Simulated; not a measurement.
# S4GeHgCu2, r2SCAN +U: a self-consistent calculation at fixed positions

Program: an electronic-structure code (development build), plane waves with its own PAW datasets. The cell matches entry 1532032 of the Crystallography Open Database, at 1.023 times its volume per atom.

## Input

Lengths are in Å, energies in eV and positions fractional. Keys for the starting density, mixing and convergence are left out.

```yaml
crystal:
  lattice:
    - [-2.76476168, 2.76476168, 5.31171015]
    - [2.76476168, -2.76476168, 5.31171015]
    - [2.76476168, 2.76476168, -5.31171015]
  atoms:
    - { symbol: S, position: [0.4, 0.4, 0.5358] }
    - { symbol: S, position: [0.6, 0.1358, 0.0] }
    - { symbol: S, position: [0.8642, 0.8642, 0.4642] }
    - { symbol: S, position: [0.1358, 0.6, 0.0] }
    - { symbol: Ge, position: [0.5, 0.5, 0.0] }
    - { symbol: Hg, position: [0.0, 0.0, 0.0] }
    - { symbol: Cu, position: [0.75, 0.25, 0.5] }
    - { symbol: Cu, position: [0.25, 0.75, 0.5] }
kpoints:
  mp_grid: { grid: [4, 4, 5], shift: [0.5, 0.5, 0.0] }
magnetization:
  spin_polarized: true
scf:
  occupations: { method: fermi_dirac, width: 0.15 }
hamiltonian:
  pseudopotentials: { kind: paw }
  xc: r2scan
  hubbard:
    projectors: all-electron-ortho-atomic
    sites: [{ species: Cu, l: d, u_eff: 3.97 }]
basis:
  ecutwfc: 500
```

## Result

- Free energy: -35018.7547 eV per cell, -4377.3443 eV per atom (its zero depends on the PAW datasets)
- Energy extrapolated to zero smearing: -35018.7516 eV per cell
- Valence electrons: 96
- k-points at the start of the run: 26
- Spin: collinear, with every site's spin moment under 0.01 μB

Electrons near each atom are the smooth valence density's integral over a sphere (radii in Å: S 1.32, Ge 1.40, Hg 1.40, Cu 1.40). The spheres may overlap, only waves up to 11 Å⁻¹ are summed, and the values aren't ionic charges.

| Atom | Electrons |
|---|---|
| S 1 | 5.43 |
| S 2 | 5.43 |
| S 3 | 5.43 |
| S 4 | 5.43 |
| Ge 5 | 13.13 |
| Hg 6 | 18.67 |
| Cu 7 | 18.74 |
| Cu 8 | 18.74 |

Long-wave Fourier components of the smooth valence density, as its integral over the cell times exp(-iG·r), in electrons:

| h k l | d, Å | Re | Im |
|---|---|---|---|
| 1 1 -1 | 5.312 | -7.30 | 0.00 |
| 0 1 0 | 4.905 | 3.38 | 0.00 |
| 0 1 -1 | 4.905 | 3.38 | 0.00 |
| 1 0 0 | 4.905 | 3.38 | 0.00 |
| 1 0 -1 | 4.905 | 3.38 | 0.00 |
| 0 0 1 | 3.910 | -6.42 | 0.00 |
| 1 -1 0 | 3.910 | -6.42 | 0.00 |
| 2 0 -1 | 3.149 | 52.6 | -11.1 |
| 0 2 -1 | 3.149 | 52.6 | -11.1 |
| 1 1 0 | 3.149 | 52.6 | 11.1 |
| 1 1 -2 | 3.149 | 52.6 | 11.1 |
| 1 2 -2 | 2.982 | 3.91 | 0.00 |
| 1 2 -1 | 2.982 | 3.91 | 0.00 |
| 2 1 -2 | 2.982 | 3.91 | 0.00 |

This state isn't known to be the ground state.
